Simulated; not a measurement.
# NaSi2As2K3O3, a composed functional: a self-consistent calculation at fixed positions

Program: an electronic-structure code (development build), plane waves with its own PAW datasets. The cell is a stack of two films. It was generated, and needn't be a real material.

## Input

Lengths are in Å, energies in eV and positions fractional. Keys for the starting density, mixing and convergence are left out.

```yaml
crystal:
  lattice:
    - [3.796683, -0.006321, -0.057218]
    - [-1.892867, -3.446861, 0.033945]
    - [-0.279784, -0.03013, 18.771405]
  atoms:
    - { symbol: Na, position: [0.446373, 0.415866, 0.22779] }
    - { symbol: Si, position: [0.811187, 0.057872, 0.046104] }
    - { symbol: Si, position: [0.987903, 0.755279, 0.374945] }
    - { symbol: As, position: [0.713551, 0.070515, 0.325414] }
    - { symbol: As, position: [0.132427, 0.762438, 0.129615] }
    - { symbol: K, position: [0.809316, 0.610578, 0.510956] }
    - { symbol: K, position: [0.929835, 0.229685, 0.663804] }
    - { symbol: K, position: [0.241813, 0.862549, 0.840232] }
    - { symbol: O, position: [0.347402, 0.998405, 0.573379] }
    - { symbol: O, position: [0.669476, 0.685948, 0.737793] }
    - { symbol: O, position: [0.020721, 0.285253, 0.932453] }
kpoints:
  mp_grid: { grid: [5, 5, 1], shift: [0.0, 0.0, 0.0] }
magnetization:
  spin_polarized: false
scf:
  occupations: { method: fermi_dirac }
  lower_state_search: "off"
hamiltonian:
  pseudopotentials: { kind: paw }
  xc: { exchange: r2scan, correlation: pbe }
basis:
  ecutwfc: 500
```

## Result

- Free energy: -18820.9069 eV per cell, -1710.9915 eV per atom (its zero depends on the PAW datasets)
- Energy extrapolated to zero smearing: -18820.6923 eV per cell
- Valence electrons: 92
- k-points at the start of the run: 13
- Spin: not polarised

Electrons near each atom are the smooth valence density's integral over a sphere (radii in Å: Na 1.40, Si 1.40, As 1.40, K 1.40, O 0.95). The spheres may overlap, only waves up to 11 Å⁻¹ are summed, and the values aren't ionic charges.

| Atom | Electrons |
|---|---|
| Na 1 | 8.36 |
| Si 2 | 2.67 |
| Si 3 | 3.40 |
| As 4 | 14.34 |
| As 5 | 13.95 |
| K 6 | 8.06 |
| K 7 | 7.93 |
| K 8 | 7.84 |
| O 9 | 5.50 |
| O 10 | 5.42 |
| O 11 | 5.36 |

Long-wave Fourier components of the smooth valence density, as its integral over the cell times exp(-iG·r), in electrons:

| h k l | d, Å | Re | Im |
|---|---|---|---|
| 0 0 1 | 18.765 | -3.37 | -9.82 |
| 0 0 2 | 9.383 | -12.1 | -5.64 |
| 0 0 3 | 6.255 | -1.80 | 5.14 |
| 0 0 4 | 4.691 | -9.97 | -7.87 |
| 0 0 5 | 3.753 | -16.5 | 15.3 |
| 0 1 0 | 3.450 | 8.10 | 5.89 |
| 0 1 1 | 3.395 | -3.51 | 3.92 |
| 0 1 -1 | 3.391 | -2.45 | 5.09 |
| 1 0 0 | 3.330 | 6.98 | 3.09 |
| 1 -1 0 | 3.321 | -9.63 | -3.46 |
| 1 0 -1 | 3.293 | 5.36 | -21.4 |
| 1 -1 -1 | 3.286 | -0.62 | -2.17 |
| 1 0 1 | 3.265 | 8.95 | -10.7 |
| 1 -1 1 | 3.255 | -3.99 | 4.00 |

This state isn't known to be the ground state.
